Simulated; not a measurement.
# Pt3PdSi2, a composed functional: a self-consistent calculation at fixed positions

Program: an electronic-structure code (development build), plane waves with its own PAW datasets. The cell is a crystal's, with a point defect. It was generated, and needn't be a real material.

## Input

Lengths are in Å, energies in eV and positions fractional. Keys for the starting density, mixing and convergence are left out.

```yaml
crystal:
  lattice:
    - [-2.007138, 1.938195, 2.875837]
    - [4.050573, 0.001647, 0.022941]
    - [2.010432, 5.987949, -2.988437]
  atoms:
    - { symbol: Pt, position: [0.116049, 0.221638, 0.634738] }
    - { symbol: Pt, position: [0.581629, 0.233988, 0.078713] }
    - { symbol: Pd, position: [0.362631, 0.737966, 0.868831] }
    - { symbol: Pt, position: [0.908162, 0.797905, 0.333912] }
    - { symbol: Si, position: [0.083146, 0.054002, 0.991115] }
    - { symbol: Si, position: [0.385138, 0.954156, 0.547085] }
kpoints:
  mp_grid: { grid: [5, 5, 3], shift: [0.5, 0.5, 0.0] }
magnetization:
  spin_polarized: false
scf:
  occupations: { method: fermi_dirac }
  lower_state_search: "off"
hamiltonian:
  pseudopotentials: { kind: paw }
  xc: { exchange: pbe, correlation: vwn5 }
basis:
  ecutwfc: 420
```

## Result

- Free energy: -46169.8076 eV per cell, -7694.9679 eV per atom (its zero depends on the PAW datasets)
- Energy extrapolated to zero smearing: -46169.7633 eV per cell
- Valence electrons: 80
- k-points at the start of the run: 38
- Spin: not polarised

Electrons near each atom are the smooth valence density's integral over a sphere (radii in Å: Pt 1.40, Pd 1.40, Si 1.40). The spheres may overlap, only waves up to 11 Å⁻¹ are summed, and the values aren't ionic charges.

| Atom | Electrons |
|---|---|
| Pt 1 | 17.42 |
| Pt 2 | 17.53 |
| Pd 3 | 17.91 |
| Pt 4 | 17.14 |
| Si 5 | 5.50 |
| Si 6 | 4.57 |

Long-wave Fourier components of the smooth valence density, as its integral over the cell times exp(-iG·r), in electrons:

| h k l | d, Å | Re | Im |
|---|---|---|---|
| 0 0 1 | 6.643 | 6.63 | 3.54 |
| 1 0 0 | 3.450 | 0.50 | -7.18 |
| 0 1 1 | 3.444 | 1.02 | -3.17 |
| 1 -1 0 | 3.421 | 3.04 | -2.19 |
| 0 1 0 | 3.344 | 8.64 | 0.26 |
| 0 0 2 | 3.321 | 0.71 | 0.53 |
| 1 -1 -1 | 3.308 | 2.61 | 1.17 |
| 1 0 1 | 3.234 | -1.90 | -2.54 |
| 1 0 -1 | 2.914 | -40.6 | 3.61 |
| 0 1 2 | 2.834 | -37.5 | -11.7 |
| 1 -1 1 | 2.831 | -38.3 | -6.76 |
| 0 1 -1 | 2.674 | -4.98 | 1.80 |
| 1 -1 -2 | 2.648 | -3.85 | 0.46 |
| 1 0 2 | 2.560 | -7.73 | 1.14 |

This state isn't known to be the ground state.
